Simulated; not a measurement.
# Ba2Hg, PBE: a self-consistent calculation at fixed positions

Program: an electronic-structure code (development build), plane waves with its own PAW datasets. The cell is disordered. It was generated, and needn't be a real material.

## Input

Lengths are in Å, energies in eV and positions fractional. Keys for the starting density, mixing and convergence are left out.

```yaml
crystal:
  lattice:
    - [4.646806, 0.232335, 0.438335]
    - [-0.514587, 6.169975, 0.232048]
    - [0.717299, 0.979027, 5.457018]
  atoms:
    - { symbol: Ba, position: [0.510619, 0.0325, 0.849216] }
    - { symbol: Ba, position: [0.936539, 0.439421, 0.145545] }
    - { symbol: Hg, position: [0.093635, 0.77365, 0.532858] }
kpoints:
  mp_grid: { grid: [4, 3, 4], shift: [0.0, 0.0, 0.0] }
magnetization:
  spin_polarized: false
scf:
  occupations: { method: fermi_dirac }
  lower_state_search: "off"
hamiltonian:
  pseudopotentials: { kind: paw }
  xc: pbe
basis:
  ecutwfc: 420
```

## Result

- Free energy: -25713.0253 eV per cell, -8571.0084 eV per atom (its zero depends on the PAW datasets)
- Energy extrapolated to zero smearing: -25712.9614 eV per cell
- Valence electrons: 40
- k-points at the start of the run: 26
- Spin: not polarised

Electrons near each atom are the smooth valence density's integral over a sphere (radii in Å: Ba 1.40, Hg 1.40). The spheres may overlap, only waves up to 11 Å⁻¹ are summed, and the values aren't ionic charges.

| Atom | Electrons |
|---|---|
| Ba 1 | 7.34 |
| Ba 2 | 7.34 |
| Hg 3 | 18.53 |

Long-wave Fourier components of the smooth valence density, as its integral over the cell times exp(-iG·r), in electrons:

| h k l | d, Å | Re | Im |
|---|---|---|---|
| 0 1 0 | 6.051 | 2.99 | 13.4 |
| 0 0 1 | 5.319 | -8.78 | 3.66 |
| 1 0 0 | 4.536 | 13.0 | -6.33 |
| 0 1 1 | 4.497 | -6.30 | -8.21 |
| 1 0 1 | 3.948 | -9.37 | 4.45 |
| 1 -1 0 | 3.775 | -15.6 | -14.0 |
| 0 1 -1 | 3.630 | 1.50 | -22.8 |
| 1 1 0 | 3.500 | 2.19 | 8.51 |
| 1 1 1 | 3.450 | -18.7 | -10.2 |
| 1 -1 1 | 3.179 | 3.74 | 10.0 |
| 1 0 -1 | 3.105 | -12.9 | 11.4 |
| 0 2 0 | 3.026 | -6.23 | 4.71 |
| 1 -1 -1 | 2.987 | -1.56 | 11.7 |
| 0 2 1 | 2.909 | 16.6 | -4.66 |

This state isn't known to be the ground state.
